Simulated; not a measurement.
# Cu3NbS4, PBE +U with spin-orbit coupling: a self-consistent calculation at fixed positions

Program: an electronic-structure code (development build), plane waves with its own PAW datasets. The cell matches entry 2206580 of the Crystallography Open Database, at 0.987 times its volume per atom.

## Input

Lengths are in Å, energies in eV and positions fractional. Keys for the starting density, mixing and convergence are left out.

```yaml
crystal:
  lattice:
    - [5.47522851, 0.0, 0.0]
    - [0.0, 5.47522851, 0.0]
    - [0.0, 0.0, 5.47522851]
  atoms:
    - { symbol: Cu, position: [0.5, 0.0, 0.0], spin: 1, spin_axis: [0.0, 0.0, 1.0] }
    - { symbol: Cu, position: [0.0, 0.5, 0.0], spin: 1, spin_axis: [0.0, 0.0, 1.0] }
    - { symbol: Cu, position: [0.0, 0.0, 0.5], spin: 1, spin_axis: [0.0, 0.0, 1.0] }
    - { symbol: Nb, position: [0.0, 0.0, 0.0], spin: 1, spin_axis: [0.0, 0.0, 1.0] }
    - { symbol: S, position: [0.2426, 0.2426, 0.2426] }
    - { symbol: S, position: [0.2426, 0.7574, 0.7574] }
    - { symbol: S, position: [0.7574, 0.7574, 0.2426] }
    - { symbol: S, position: [0.7574, 0.2426, 0.7574] }
kpoints:
  mp_grid: { grid: [4, 4, 4], shift: [0.5, 0.5, 0.5] }
magnetization:
  noncollinear: true
  spin_orbit: true
scf:
  occupations: { method: fermi_dirac }
hamiltonian:
  pseudopotentials: { kind: paw_fr }
  xc: pbe
  hubbard:
    projectors: all-electron-ortho-atomic
    sites:
      - { species: Cu, l: d, u_eff: 1.55 }
      - { species: Nb, l: d, u_eff: 3.35 }
basis:
  ecutwfc: 420
```

## Result

- Free energy: -28038.4146 eV per cell, -3504.8018 eV per atom (its zero depends on the PAW datasets)
- Energy extrapolated to zero smearing: -28038.4145 eV per cell
- Valence electrons: 94
- k-points at the start of the run: 8
- Spin: spinor wavefunctions, with every site's spin moment under 0.01 μB

Electrons near each atom are the smooth valence density's integral over a sphere (radii in Å: Cu 1.40, Nb 1.40, S 1.32). The spheres may overlap, only waves up to 11 Å⁻¹ are summed, and the values aren't ionic charges.

| Atom | Electrons |
|---|---|
| Cu 1 | 18.83 |
| Cu 2 | 18.83 |
| Cu 3 | 18.83 |
| Nb 4 | 11.81 |
| S 5 | 5.48 |
| S 6 | 5.48 |
| S 7 | 5.48 |
| S 8 | 5.48 |

Eigenvalues of the Hubbard occupation matrices (spin and orbital together):

- Cu 1 3d: 0.95 0.95 0.96 0.96 0.98 0.98 0.98 0.98 0.99 0.99
- Cu 2 3d: 0.95 0.95 0.96 0.96 0.98 0.98 0.98 0.98 0.99 0.99
- Cu 3 3d: 0.95 0.95 0.96 0.96 0.98 0.98 0.98 0.98 0.99 0.99
- Nb 4 4d: 0.41 0.41 0.41 0.41 0.43 0.43 0.44 0.44 0.44 0.44

Long-wave Fourier components of the smooth valence density, as its integral over the cell times exp(-iG·r), in electrons:

| h k l | d, Å | Re | Im |
|---|---|---|---|
| 0 0 1 | 5.475 | 28.5 | 0.00 |
| 0 1 0 | 5.475 | 28.5 | 0.00 |
| 1 0 0 | 5.475 | 28.5 | 0.00 |
| 0 1 1 | 3.872 | -7.45 | 0.00 |
| 0 1 -1 | 3.872 | -7.45 | 0.00 |
| 1 0 1 | 3.872 | -7.45 | 0.00 |
| 1 0 -1 | 3.872 | -7.45 | 0.00 |
| 1 1 0 | 3.872 | -7.45 | 0.00 |
| 1 -1 0 | 3.872 | -7.45 | 0.00 |
| 1 1 1 | 3.161 | -37.5 | 11.3 |
| 1 1 -1 | 3.161 | -37.5 | -11.3 |
| 1 -1 1 | 3.161 | -37.5 | -11.3 |
| 1 -1 -1 | 3.161 | -37.5 | 11.3 |
| 0 0 2 | 2.738 | 39.2 | 0.00 |

This state isn't known to be the ground state.
